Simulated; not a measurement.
# MnGa6Gd2, PBE: a self-consistent calculation at fixed positions

Program: an electronic-structure code (development build), plane waves with its own PAW datasets. The cell matches entry 1522449 of the Crystallography Open Database, at 1.040 times its volume per atom.

## Input

Lengths are in Å, energies in eV and positions fractional. Keys for the starting density, mixing and convergence are left out.

```yaml
crystal:
  lattice:
    - [0.0, 4.436199, 4.436199]
    - [4.436199, 0.0, 4.436199]
    - [4.436199, 4.436199, 0.0]
  atoms:
    - { symbol: Mn, position: [0.5, 0.5, 0.5] }
    - { symbol: Ga, position: [0.7812, 0.2188, 0.2188] }
    - { symbol: Ga, position: [0.2188, 0.7812, 0.2188] }
    - { symbol: Ga, position: [0.2188, 0.7812, 0.7812] }
    - { symbol: Ga, position: [0.7812, 0.2188, 0.7812] }
    - { symbol: Ga, position: [0.2188, 0.2188, 0.7812] }
    - { symbol: Ga, position: [0.7812, 0.7812, 0.2188] }
    - { symbol: Gd, position: [0.25, 0.25, 0.25] }
    - { symbol: Gd, position: [0.75, 0.75, 0.75] }
kpoints:
  mp_grid: { grid: [4, 4, 4], shift: [0.0, 0.0, 0.0] }
magnetization:
  spin_polarized: false
scf:
  occupations: { method: fermi_dirac }
  lower_state_search: "off"
hamiltonian:
  pseudopotentials: { kind: paw }
  xc: pbe
basis:
  ecutwfc: 420
```

## Result

- Free energy: -45251.7314 eV per cell, -5027.9702 eV per atom (its zero depends on the PAW datasets)
- Energy extrapolated to zero smearing: -45250.8424 eV per cell
- Valence electrons: 129
- k-points at the start of the run: 8
- Spin: not polarised

Electrons near each atom are the smooth valence density's integral over a sphere (radii in Å: Mn 1.40, Ga 1.40, Gd 1.40). The spheres may overlap, only waves up to 11 Å⁻¹ are summed, and the values aren't ionic charges.

| Atom | Electrons |
|---|---|
| Mn 1 | 14.60 |
| Ga 2 | 12.04 |
| Ga 3 | 12.04 |
| Ga 4 | 12.04 |
| Ga 5 | 12.04 |
| Ga 6 | 12.04 |
| Ga 7 | 12.04 |
| Gd 8 | 15.88 |
| Gd 9 | 15.88 |

Long-wave Fourier components of the smooth valence density, as its integral over the cell times exp(-iG·r), in electrons:

| h k l | d, Å | Re | Im |
|---|---|---|---|
| 0 1 1 | 4.436 | 8.52 | 0.00 |
| 1 0 1 | 4.436 | 8.52 | 0.00 |
| 1 1 0 | 4.436 | 8.52 | 0.00 |
| 0 1 -1 | 3.137 | 16.7 | 0.00 |
| 1 0 -1 | 3.137 | 16.7 | 0.00 |
| 1 1 2 | 3.137 | 16.7 | 0.00 |
| 1 -1 0 | 3.137 | 16.7 | 0.00 |
| 1 2 1 | 3.137 | 16.7 | 0.00 |
| 2 1 1 | 3.137 | 16.7 | 0.00 |
| 0 1 2 | 2.675 | -12.4 | 0.00 |
| 0 2 1 | 2.675 | -12.4 | 0.00 |
| 1 0 2 | 2.675 | -12.4 | 0.00 |
| 1 1 -1 | 2.675 | -12.4 | 0.00 |
| 1 2 0 | 2.675 | -12.4 | 0.00 |

This state isn't known to be the ground state.
